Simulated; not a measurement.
# AuNaBa4O8P, a composed functional: a self-consistent calculation at fixed positions

Program: an electronic-structure code (development build), plane waves with its own PAW datasets. The cell is a crystal's, with a point defect. It was generated, and needn't be a real material.

## Input

Lengths are in Å, energies in eV and positions fractional. Keys for the starting density, mixing and convergence are left out.

```yaml
crystal:
  lattice:
    - [0.008362, 6.172004, -0.002845]
    - [6.154242, 0.008362, -0.02205]
    - [3.109875, 3.09387, -7.950011]
  atoms:
    - { symbol: Au, position: [0.997002, 0.004089, 0.994578] }
    - { symbol: Na, position: [0.491749, 0.49625, 0.99133] }
    - { symbol: Ba, position: [0.63165, 0.132496, 0.765277] }
    - { symbol: Ba, position: [0.110995, 0.627033, 0.771049] }
    - { symbol: Ba, position: [0.38699, 0.881309, 0.232353] }
    - { symbol: Ba, position: [0.869322, 0.362474, 0.24942] }
    - { symbol: O, position: [0.347627, 0.355716, 0.295959] }
    - { symbol: O, position: [0.641633, 0.646274, 0.710939] }
    - { symbol: O, position: [0.25743, 0.25196, 0.480364] }
    - { symbol: O, position: [0.767115, 0.761872, 0.50652] }
    - { symbol: O, position: [0.230623, 0.227001, 0.005785] }
    - { symbol: O, position: [0.230536, 0.755458, 0.002088] }
    - { symbol: O, position: [0.757486, 0.763605, 0.004185] }
    - { symbol: O, position: [0.771827, 0.233753, 0.99308] }
    - { symbol: P, position: [0.076744, 0.400587, 0.516962] }
kpoints:
  mp_grid: { grid: [3, 3, 3], shift: [0.0, 0.0, 0.0] }
magnetization:
  spin_polarized: false
scf:
  occupations: { method: gaussian, width: 0.0401 }
  lower_state_search: "off"
hamiltonian:
  pseudopotentials: { kind: paw }
  xc: { exchange: r2scan, correlation: pbesol }
total_charge: 2
basis:
  ecutwfc: 500
```

## Result

- Free energy: -43901.3339 eV per cell, -2926.7556 eV per atom (its zero depends on the PAW datasets)
- Energy extrapolated to zero smearing: -43901.3252 eV per cell
- Valence electrons: 119
- k-points at the start of the run: 14
- Spin: not polarised

Electrons near each atom are the smooth valence density's integral over a sphere (radii in Å: Au 1.40, Na 1.40, Ba 1.40, O 0.95, P 1.39). The spheres may overlap, only waves up to 11 Å⁻¹ are summed, and the values aren't ionic charges.

| Atom | Electrons |
|---|---|
| Au 1 | 18.05 |
| Na 2 | 8.47 |
| Ba 3 | 7.30 |
| Ba 4 | 7.29 |
| Ba 5 | 7.28 |
| Ba 6 | 7.26 |
| O 7 | 5.63 |
| O 8 | 5.44 |
| O 9 | 5.98 |
| O 10 | 5.36 |
| O 11 | 5.60 |
| O 12 | 5.57 |
| O 13 | 5.60 |
| O 14 | 5.63 |
| P 15 | 5.93 |

Long-wave Fourier components of the smooth valence density, as its integral over the cell times exp(-iG·r), in electrons:

| h k l | d, Å | Re | Im |
|---|---|---|---|
| 0 0 1 | 7.937 | 33.8 | 0.96 |
| 1 0 1 | 5.754 | -1.37 | 2.33 |
| 0 1 1 | 5.752 | 5.84 | 1.31 |
| 1 0 0 | 5.751 | 7.74 | -0.61 |
| 0 1 0 | 5.724 | 1.13 | -3.17 |
| 1 1 1 | 4.364 | 23.7 | 1.52 |
| 1 -1 0 | 4.352 | 19.3 | 3.98 |
| 0 1 2 | 4.027 | 18.3 | -1.99 |
| 1 0 2 | 4.019 | 21.1 | -1.39 |
| 1 0 -1 | 4.016 | 16.4 | -0.21 |
| 0 1 -1 | 3.998 | 20.8 | 2.28 |
| 0 0 2 | 3.969 | 25.7 | 3.16 |
| 1 1 2 | 3.833 | 2.69 | 3.59 |
| 1 -1 -1 | 3.823 | 7.70 | -0.75 |

This state isn't known to be the ground state.
